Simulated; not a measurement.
# LaSi2Fe2, a composed functional: a self-consistent calculation at fixed positions

Program: an electronic-structure code (development build), plane waves with its own PAW datasets. The cell is a known structure type with other elements put in, then strained and with its atoms displaced. It was generated, and needn't be a real material.

## Input

Lengths are in Å, energies in eV and positions fractional. Keys for the starting density, mixing and convergence are left out.

```yaml
crystal:
  lattice:
    - [0.026317, 4.173884, -0.014126]
    - [4.124856, 0.026317, -0.073037]
    - [2.166642, 2.117712, -5.117847]
  atoms:
    - { symbol: La, position: [0.994175, 0.015467, 0.012969] }
    - { symbol: Si, position: [0.379402, 0.34165, 0.281692] }
    - { symbol: Si, position: [0.664981, 0.626336, 0.732395] }
    - { symbol: Fe, position: [0.770344, 0.227972, 0.538612] }
    - { symbol: Fe, position: [0.222439, 0.74937, 0.511234] }
kpoints:
  mp_grid: { grid: [5, 5, 4], shift: [0.0, 0.5, 0.0] }
magnetization:
  spin_polarized: false
scf:
  occupations: { method: fermi_dirac }
  lower_state_search: "off"
hamiltonian:
  pseudopotentials: { kind: paw }
  xc:
    exchange: { pbe: { weight: 1.0, kappa: 0.775, mu: 0.1505 } }
    correlation: pbe
basis:
  ecutwfc: 420
```

## Result

- Free energy: -16338.6337 eV per cell, -3267.7267 eV per atom (its zero depends on the PAW datasets)
- Energy extrapolated to zero smearing: -16338.5563 eV per cell
- Valence electrons: 51
- k-points at the start of the run: 51
- Spin: not polarised

Electrons near each atom are the smooth valence density's integral over a sphere (radii in Å: La 1.40, Si 1.40, Fe 1.40). The spheres may overlap, only waves up to 11 Å⁻¹ are summed, and the values aren't ionic charges.

| Atom | Electrons |
|---|---|
| La 1 | 8.22 |
| Si 2 | 3.54 |
| Si 3 | 3.77 |
| Fe 4 | 15.92 |
| Fe 5 | 15.97 |

Long-wave Fourier components of the smooth valence density, as its integral over the cell times exp(-iG·r), in electrons:

| h k l | d, Å | Re | Im |
|---|---|---|---|
| 0 0 1 | 5.072 | -21.2 | 3.84 |
| 1 0 1 | 3.869 | -2.81 | 1.04 |
| 0 1 1 | 3.868 | 3.65 | -1.24 |
| 1 0 0 | 3.851 | 7.35 | 0.64 |
| 0 1 0 | 3.773 | 5.09 | -0.65 |
| 1 1 1 | 2.951 | -16.5 | 0.68 |
| 1 -1 0 | 2.915 | -16.3 | 1.05 |
| 0 1 2 | 2.661 | 2.11 | -0.25 |
| 1 0 2 | 2.636 | 10.6 | -2.59 |
| 1 0 -1 | 2.619 | 2.83 | -0.01 |
| 1 1 2 | 2.585 | 22.4 | -5.02 |
| 0 1 -1 | 2.570 | 0.88 | -0.60 |
| 1 -1 -1 | 2.550 | 22.8 | 2.87 |
| 0 0 2 | 2.536 | 20.8 | -6.57 |

This state isn't known to be the ground state.
